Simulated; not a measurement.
# S, PBE: a self-consistent calculation at fixed positions

Program: an electronic-structure code (development build), plane waves with its own PAW datasets. The system is an isolated atom, molecule or cluster in a periodic box.

## Input

Lengths are in Å, energies in eV and positions fractional. Keys for the starting density, mixing and convergence are left out.

```yaml
crystal:
  lattice:
    - [7.511505, 0.0, 0.0]
    - [0.0, 8.327641, 0.0]
    - [0.0, 0.0, 6.117261]
  atoms:
    - { symbol: S, position: [0.326414, 0.062406, 0.451704] }
kpoints:
  mp_grid: { grid: [1, 1, 1], shift: [0.0, 0.0, 0.0] }
magnetization:
  spin_polarized: false
scf:
  occupations: { method: fermi_dirac }
  lower_state_search: "off"
hamiltonian:
  pseudopotentials: { kind: paw }
  xc: pbe
basis:
  ecutwfc: 420
```

## Result

- Free energy: -898.3191 eV per cell, -898.3191 eV per atom (its zero depends on the PAW datasets)
- Energy extrapolated to zero smearing: -898.1282 eV per cell
- Valence electrons: 6
- k-points at the start of the run: 1
- Spin: not polarised

Electrons near each atom are the smooth valence density's integral over a sphere (radii in Å: S 1.32). The spheres may overlap, only waves up to 11 Å⁻¹ are summed, and the values aren't ionic charges.

| Atom | Electrons |
|---|---|
| S 1 | 4.70 |

Long-wave Fourier components of the smooth valence density, as its integral over the cell times exp(-iG·r), in electrons:

| h k l | d, Å | Re | Im |
|---|---|---|---|
| 0 1 0 | 8.328 | 4.92 | -2.03 |
| 1 0 0 | 7.511 | -2.39 | -4.59 |
| 0 0 1 | 6.117 | -4.61 | -1.44 |
| 1 1 0 | 5.578 | -3.53 | -2.96 |
| 1 -1 0 | 5.578 | -0.41 | -4.59 |
| 0 1 1 | 4.930 | -4.28 | 0.38 |
| 0 1 -1 | 4.930 | -3.30 | 2.75 |
| 1 0 1 | 4.743 | 0.74 | 4.12 |
| 1 0 -1 | 4.743 | 2.95 | 2.97 |
| 0 2 0 | 4.164 | 2.66 | -2.65 |
| 1 1 1 | 4.122 | 2.01 | 3.14 |
| 1 1 -1 | 4.122 | 3.45 | 1.44 |
| 1 -1 1 | 4.122 | -0.80 | 3.65 |
| 1 -1 -1 | 4.122 | 1.42 | 3.45 |

This state isn't known to be the ground state.
